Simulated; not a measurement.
# Sc8, r2SCAN: a self-consistent calculation at fixed positions

Program: an electronic-structure code (development build), plane waves with its own PAW datasets. The cell is disordered. It was generated, and needn't be a real material.

## Input

Lengths are in Å, energies in eV and positions fractional. Keys for the starting density, mixing and convergence are left out.

```yaml
crystal:
  lattice:
    - [5.583339, -0.103327, 0.353234]
    - [-0.473123, 5.61453, 0.513743]
    - [0.632248, -0.62319, 5.553327]
  atoms:
    - { symbol: Sc, position: [0.899238, 0.833016, 0.025626] }
    - { symbol: Sc, position: [0.086744, 0.391375, 0.209337] }
    - { symbol: Sc, position: [0.037701, 0.792418, 0.518416] }
    - { symbol: Sc, position: [0.669366, 0.288813, 0.980445] }
    - { symbol: Sc, position: [0.388742, 0.839035, 0.088161] }
    - { symbol: Sc, position: [0.590866, 0.572457, 0.410628] }
    - { symbol: Sc, position: [0.251965, 0.184602, 0.754602] }
    - { symbol: Sc, position: [0.682232, 0.089524, 0.434844] }
kpoints:
  mp_grid: { grid: [4, 3, 3], shift: [0.5, 0.5, 0.0] }
magnetization:
  spin_polarized: false
scf:
  occupations: { method: fermi_dirac, width: 0.0484 }
  lower_state_search: "off"
hamiltonian:
  pseudopotentials: { kind: paw }
  xc: r2scan
basis:
  ecutwfc: 500
```

## Result

- Free energy: -17119.4474 eV per cell, -2139.9309 eV per atom (its zero depends on the PAW datasets)
- Energy extrapolated to zero smearing: -17119.4010 eV per cell
- Valence electrons: 88
- k-points at the start of the run: 18
- Spin: not polarised

Electrons near each atom are the smooth valence density's integral over a sphere (radii in Å: Sc 1.40). The spheres may overlap, only waves up to 11 Å⁻¹ are summed, and the values aren't ionic charges.

| Atom | Electrons |
|---|---|
| Sc 1 | 9.83 |
| Sc 2 | 9.70 |
| Sc 3 | 9.72 |
| Sc 4 | 9.70 |
| Sc 5 | 9.76 |
| Sc 6 | 9.74 |
| Sc 7 | 9.67 |
| Sc 8 | 9.82 |

Long-wave Fourier components of the smooth valence density, as its integral over the cell times exp(-iG·r), in electrons:

| h k l | d, Å | Re | Im |
|---|---|---|---|
| 0 1 0 | 5.631 | 5.75 | 0.65 |
| 0 0 1 | 5.535 | 3.26 | -12.4 |
| 1 0 0 | 5.484 | 1.06 | 4.80 |
| 1 0 1 | 4.288 | 6.81 | -1.76 |
| 1 -1 0 | 4.124 | -0.10 | -6.40 |
| 0 1 -1 | 3.973 | -5.30 | -10.5 |
| 0 1 1 | 3.922 | 9.01 | 4.00 |
| 1 1 0 | 3.759 | 1.70 | 5.58 |
| 1 0 -1 | 3.595 | -5.99 | -2.98 |
| 1 -1 1 | 3.555 | 7.07 | 9.37 |
| 1 1 1 | 3.284 | -4.32 | -5.86 |
| 1 -1 -1 | 3.104 | -16.5 | -8.37 |
| 1 1 -1 | 2.961 | -0.37 | -3.38 |
| 0 2 0 | 2.816 | -12.5 | 7.70 |

This state isn't known to be the ground state.
